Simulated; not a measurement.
# Re3Hf, PBE: a self-consistent calculation at fixed positions

Program: an electronic-structure code (development build), plane waves with its own PAW datasets. The cell is a known structure type with other elements put in, at an estimated volume. It was generated, and needn't be a real material.

## Input

Lengths are in Å, energies in eV and positions fractional. Keys for the starting density, mixing and convergence are left out.

```yaml
crystal:
  lattice:
    - [3.933715, 0.0, 0.0]
    - [0.0, 3.933715, 0.0]
    - [0.0, 0.0, 3.933715]
  atoms:
    - { symbol: Re, position: [0.0, 0.5, 0.5] }
    - { symbol: Re, position: [0.5, 0.0, 0.5] }
    - { symbol: Re, position: [0.5, 0.5, 0.0] }
    - { symbol: Hf, position: [0.0, 0.0, 0.0] }
kpoints:
  mp_grid: { grid: [5, 5, 5], shift: [0.5, 0.5, 0.5] }
magnetization:
  spin_polarized: false
scf:
  occupations: { method: fermi_dirac }
  lower_state_search: "off"
hamiltonian:
  pseudopotentials: { kind: paw }
  xc: pbe
basis:
  ecutwfc: 420
```

## Result

- Free energy: -48324.5208 eV per cell, -12081.1302 eV per atom (its zero depends on the PAW datasets)
- Energy extrapolated to zero smearing: -48324.4511 eV per cell
- Valence electrons: 71
- k-points at the start of the run: 10
- Spin: not polarised

Electrons near each atom are the smooth valence density's integral over a sphere (radii in Å: Re 1.40, Hf 1.40). The spheres may overlap, only waves up to 11 Å⁻¹ are summed, and the values aren't ionic charges.

| Atom | Electrons |
|---|---|
| Re 1 | 13.96 |
| Re 2 | 13.96 |
| Re 3 | 13.96 |
| Hf 4 | 24.64 |

Long-wave Fourier components of the smooth valence density, as its integral over the cell times exp(-iG·r), in electrons:

| h k l | d, Å | Re | Im |
|---|---|---|---|
| 0 0 1 | 3.934 | 9.86 | 0.00 |
| 0 1 0 | 3.934 | 9.86 | 0.00 |
| 1 0 0 | 3.934 | 9.86 | 0.00 |
| 0 1 1 | 2.782 | 9.00 | 0.00 |
| 0 1 -1 | 2.782 | 9.00 | 0.00 |
| 1 0 1 | 2.782 | 9.00 | 0.00 |
| 1 0 -1 | 2.782 | 9.00 | 0.00 |
| 1 1 0 | 2.782 | 9.00 | 0.00 |
| 1 -1 0 | 2.782 | 9.00 | 0.00 |
| 1 1 1 | 2.271 | 30.9 | 0.00 |
| 1 1 -1 | 2.271 | 30.9 | 0.00 |
| 1 -1 1 | 2.271 | 30.9 | 0.00 |
| 1 -1 -1 | 2.271 | 30.9 | 0.00 |
| 0 0 2 | 1.967 | 24.9 | 0.00 |

This state isn't known to be the ground state.
